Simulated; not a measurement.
# O4Na2Mn2, PBE: a self-consistent calculation at fixed positions

Program: an electronic-structure code (development build), plane waves with its own PAW datasets. The cell matches entry 1527919 of the Crystallography Open Database, at 0.984 times its volume per atom.

## Input

Lengths are in Å, energies in eV and positions fractional. Keys for the starting density, mixing and convergence are left out.

```yaml
crystal:
  lattice:
    - [4.74443399, 0.0, 0.0]
    - [0.0, 2.83671399, 0.0]
    - [0.0, 0.0, 6.27617998]
  atoms:
    - { symbol: O, position: [0.25, 0.75, 0.875] }
    - { symbol: O, position: [0.75, 0.25, 0.125] }
    - { symbol: Na, position: [0.25, 0.25, 0.125] }
    - { symbol: Na, position: [0.75, 0.75, 0.875] }
    - { symbol: Mn, position: [0.25, 0.25, 0.625] }
    - { symbol: Mn, position: [0.75, 0.75, 0.375] }
    - { symbol: O, position: [0.25, 0.75, 0.375] }
    - { symbol: O, position: [0.75, 0.25, 0.625] }
kpoints:
  mp_grid: { grid: [4, 6, 3], shift: [0.0, 0.0, 0.5] }
magnetization:
  spin_polarized: true
scf:
  occupations: { method: gaussian, width: 0.015 }
hamiltonian:
  pseudopotentials: { kind: paw }
  xc: pbe
basis:
  ecutwfc: 420
```

## Result

- Free energy: -13041.2679 eV per cell, -1630.1585 eV per atom (its zero depends on the PAW datasets)
- Energy extrapolated to zero smearing: -13041.2679 eV per cell
- Valence electrons: 72
- k-points at the start of the run: 38 (the crystal's symmetry wasn't imposed)
- Spin: collinear
- Total spin moment of the cell: about 0.0 μB

Electrons near each atom are the smooth valence density's integral over a sphere (radii in Å: O 0.95, Na 1.40, Mn 1.40). The spheres may overlap, only waves up to 11 Å⁻¹ are summed, and the values aren't ionic charges. The spin moments are the program's own, from other spheres that don't overlap.

| Atom | Electrons | Spin moment, μB |
|---|---|---|
| O 1 | 5.60 | -0.01 |
| O 2 | 5.60 | 0.01 |
| Na 3 | 8.96 | 0.00 |
| Na 4 | 8.96 | 0.00 |
| Mn 5 | 14.26 | 3.40 |
| Mn 6 | 14.26 | -3.40 |
| O 7 | 5.63 | -0.08 |
| O 8 | 5.63 | 0.08 |

Long-wave Fourier components of the smooth valence density, as its integral over the cell times exp(-iG·r), in electrons:

| h k l | d, Å | Re | Im |
|---|---|---|---|
| 0 0 1 | 6.276 | -7.32 | 0.00 |
| 1 0 1 | 3.785 | 5.99 | 0.00 |
| 1 0 -1 | 3.785 | -5.99 | 0.00 |
| 1 0 2 | 2.617 | -15.1 | 0.00 |
| 1 0 -2 | 2.617 | 15.1 | 0.00 |
| 0 1 1 | 2.585 | 4.29 | 0.00 |
| 0 1 -1 | 2.585 | -4.29 | 0.00 |
| 1 1 0 | 2.435 | -14.8 | 0.00 |
| 1 -1 0 | 2.435 | 14.8 | 0.00 |
| 2 0 0 | 2.372 | -44.1 | 0.00 |
| 1 1 1 | 2.270 | 3.72 | 0.00 |
| 1 1 -1 | 2.270 | 3.72 | 0.00 |
| 1 -1 1 | 2.270 | -3.72 | 0.00 |
| 1 -1 -1 | 2.270 | -3.72 | 0.00 |

This state isn't known to be the ground state.
